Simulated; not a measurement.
# Fe4C4O12, PBE +U: a self-consistent calculation at fixed positions

Program: an electronic-structure code (development build), plane waves with its own PAW datasets. The cell matches entry 9000098 of the Crystallography Open Database, at 0.975 times its volume per atom.

## Input

Lengths are in Å, energies in eV and positions fractional. Keys for the starting density, mixing and convergence are left out.

```yaml
crystal:
  lattice:
    - [0.0, 2.68465516, 10.16398769]
    - [4.64996293, 0.0, 0.0]
    - [0.0, -2.68465516, 5.08199385]
  atoms:
    - { symbol: Fe, position: [0.0, 0.0, 0.0] }
    - { symbol: Fe, position: [0.5, 0.5, 0.0] }
    - { symbol: Fe, position: [0.0, 0.5, 0.5] }
    - { symbol: Fe, position: [0.5, 0.0, 0.5] }
    - { symbol: C, position: [0.25, 0.0, 0.25] }
    - { symbol: C, position: [0.75, 0.5, 0.25] }
    - { symbol: C, position: [0.25, 0.5, 0.75] }
    - { symbol: C, position: [0.75, 0.0, 0.75] }
    - { symbol: O, position: [0.25, 0.2743, 0.25] }
    - { symbol: O, position: [0.75, 0.7743, 0.25] }
    - { symbol: O, position: [0.38715, 0.86285, 0.9757] }
    - { symbol: O, position: [0.88715, 0.36285, 0.9757] }
    - { symbol: O, position: [0.11285, 0.86285, 0.5243] }
    - { symbol: O, position: [0.61285, 0.36285, 0.5243] }
    - { symbol: O, position: [0.25, 0.2257, 0.75] }
    - { symbol: O, position: [0.75, 0.7257, 0.75] }
    - { symbol: O, position: [0.11285, 0.63715, 0.0243] }
    - { symbol: O, position: [0.61285, 0.13715, 0.0243] }
    - { symbol: O, position: [0.38715, 0.63715, 0.4757] }
    - { symbol: O, position: [0.88715, 0.13715, 0.4757] }
kpoints:
  mp_grid: { grid: [3, 4, 5], shift: [0.5, 0.0, 0.0] }
magnetization:
  spin_polarized: true
scf:
  occupations: { method: fermi_dirac, width: 0.026 }
hamiltonian:
  pseudopotentials: { kind: paw }
  xc: pbe
  hubbard:
    projectors: all-electron-ortho-atomic
    sites: [{ species: Fe, l: d, u_eff: 4.59 }]
basis:
  ecutwfc: 420
```

## Result

- Free energy: -25725.5812 eV per cell, -1286.2791 eV per atom (its zero depends on the PAW datasets)
- Energy extrapolated to zero smearing: -25725.5812 eV per cell
- Valence electrons: 152
- k-points at the start of the run: 31 (the crystal's symmetry wasn't imposed)
- Spin: collinear
- Total spin moment of the cell: about 0.0 μB

Electrons near each atom are the smooth valence density's integral over a sphere (radii in Å: Fe 1.40, C 1.06, O 0.95). The spheres may overlap, only waves up to 11 Å⁻¹ are summed, and the values aren't ionic charges. The spin moments are the program's own, from other spheres that don't overlap.

| Atom | Electrons | Spin moment, μB |
|---|---|---|
| Fe 1 | 15.33 | -3.47 |
| Fe 2 | 15.33 | -3.47 |
| Fe 3 | 15.33 | 3.47 |
| Fe 4 | 15.33 | 3.47 |
| C 5 | 6.09 | 0.00 |
| C 6 | 6.09 | 0.00 |
| C 7 | 6.09 | 0.00 |
| C 8 | 6.09 | 0.00 |
| O 9 | 6.02 | 0.00 |
| O 10 | 6.02 | 0.00 |
| O 11 | 6.02 | 0.00 |
| O 12 | 6.02 | 0.00 |
| O 13 | 6.02 | 0.00 |
| O 14 | 6.02 | 0.00 |
| O 15 | 6.02 | 0.00 |
| O 16 | 6.02 | 0.00 |
| O 17 | 6.02 | 0.00 |
| O 18 | 6.02 | 0.00 |
| O 19 | 6.02 | 0.00 |
| O 20 | 6.02 | 0.00 |

Long-wave Fourier components of the smooth valence density, as its integral over the cell times exp(-iG·r), in electrons:

| h k l | d, Å | Re | Im |
|---|---|---|---|
| 1 1 0 | 3.893 | 0.06 | 0.00 |
| 1 -1 0 | 3.893 | -0.06 | 0.00 |
| 1 1 1 | 3.561 | 26.0 | 0.00 |
| 1 -1 1 | 3.561 | 26.0 | 0.00 |
| 2 0 0 | 3.561 | 25.9 | 0.00 |
| 3 1 1 | 2.768 | 62.2 | 0.00 |
| 3 -1 1 | 2.768 | 62.2 | 0.00 |
| 2 0 2 | 2.768 | 62.3 | 0.00 |
| 4 0 2 | 2.541 | -13.1 | 0.00 |
| 3 1 2 | 2.431 | 0.36 | 0.00 |
| 3 -1 2 | 2.431 | -0.36 | 0.00 |
| 0 2 0 | 2.325 | 25.7 | 0.00 |
| 1 1 -1 | 2.325 | 25.5 | 0.00 |
| 1 -1 -1 | 2.325 | 25.5 | 0.00 |

This state isn't known to be the ground state.
